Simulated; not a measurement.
# S2, a composed functional: a self-consistent calculation at fixed positions

Program: an electronic-structure code (development build), plane waves with its own PAW datasets. The system is an isolated atom, molecule or cluster in a periodic box.

## Input

Lengths are in Å, energies in eV and positions fractional. Keys for the starting density, mixing and convergence are left out.

```yaml
crystal:
  lattice:
    - [14.235429, 0.0, 0.0]
    - [0.0, 9.986667, 0.0]
    - [0.0, 0.0, 10.410116]
  atoms:
    - { symbol: S, position: [0.610596, 0.223987, 0.385296] }
    - { symbol: S, position: [0.447175, 0.360605, 0.370771] }
kpoints:
  mp_grid: { grid: [1, 1, 1], shift: [0.0, 0.0, 0.0] }
magnetization:
  spin_polarized: false
scf:
  occupations: { method: fermi_dirac }
  lower_state_search: "off"
hamiltonian:
  pseudopotentials: { kind: paw }
  xc: { exchange: r2scan, correlation: pbe }
basis:
  ecutwfc: 500
```

## Result

- Free energy: -1806.3400 eV per cell, -903.1700 eV per atom (its zero depends on the PAW datasets)
- Energy extrapolated to zero smearing: -1806.2012 eV per cell
- Valence electrons: 12
- k-points at the start of the run: 1
- Spin: not polarised

Electrons near each atom are the smooth valence density's integral over a sphere (radii in Å: S 1.32). The spheres may overlap, only waves up to 11 Å⁻¹ are summed, and the values aren't ionic charges.

| Atom | Electrons |
|---|---|
| S 1 | 4.72 |
| S 2 | 4.72 |

Long-wave Fourier components of the smooth valence density, as its integral over the cell times exp(-iG·r), in electrons:

| h k l | d, Å | Re | Im |
|---|---|---|---|
| 1 0 0 | 14.235 | -9.92 | 1.82 |
| 0 0 1 | 10.410 | -7.99 | -7.69 |
| 0 1 0 | 9.987 | -2.64 | -9.71 |
| 1 0 1 | 8.403 | 7.58 | 5.02 |
| 1 0 -1 | 8.403 | 5.57 | -7.75 |
| 1 1 0 | 8.175 | 4.56 | 9.50 |
| 1 -1 0 | 8.175 | 0.54 | -6.34 |
| 0 1 1 | 7.207 | -4.56 | 8.32 |
| 0 1 -1 | 7.207 | 7.83 | 4.68 |
| 2 0 0 | 7.118 | 5.06 | -1.92 |
| 1 1 1 | 6.430 | 3.05 | -9.22 |
| 1 1 -1 | 6.430 | -9.16 | -3.42 |
| 1 -1 1 | 6.430 | -4.16 | 3.65 |
| 1 -1 -1 | 6.430 | 3.93 | 4.84 |

This state isn't known to be the ground state.
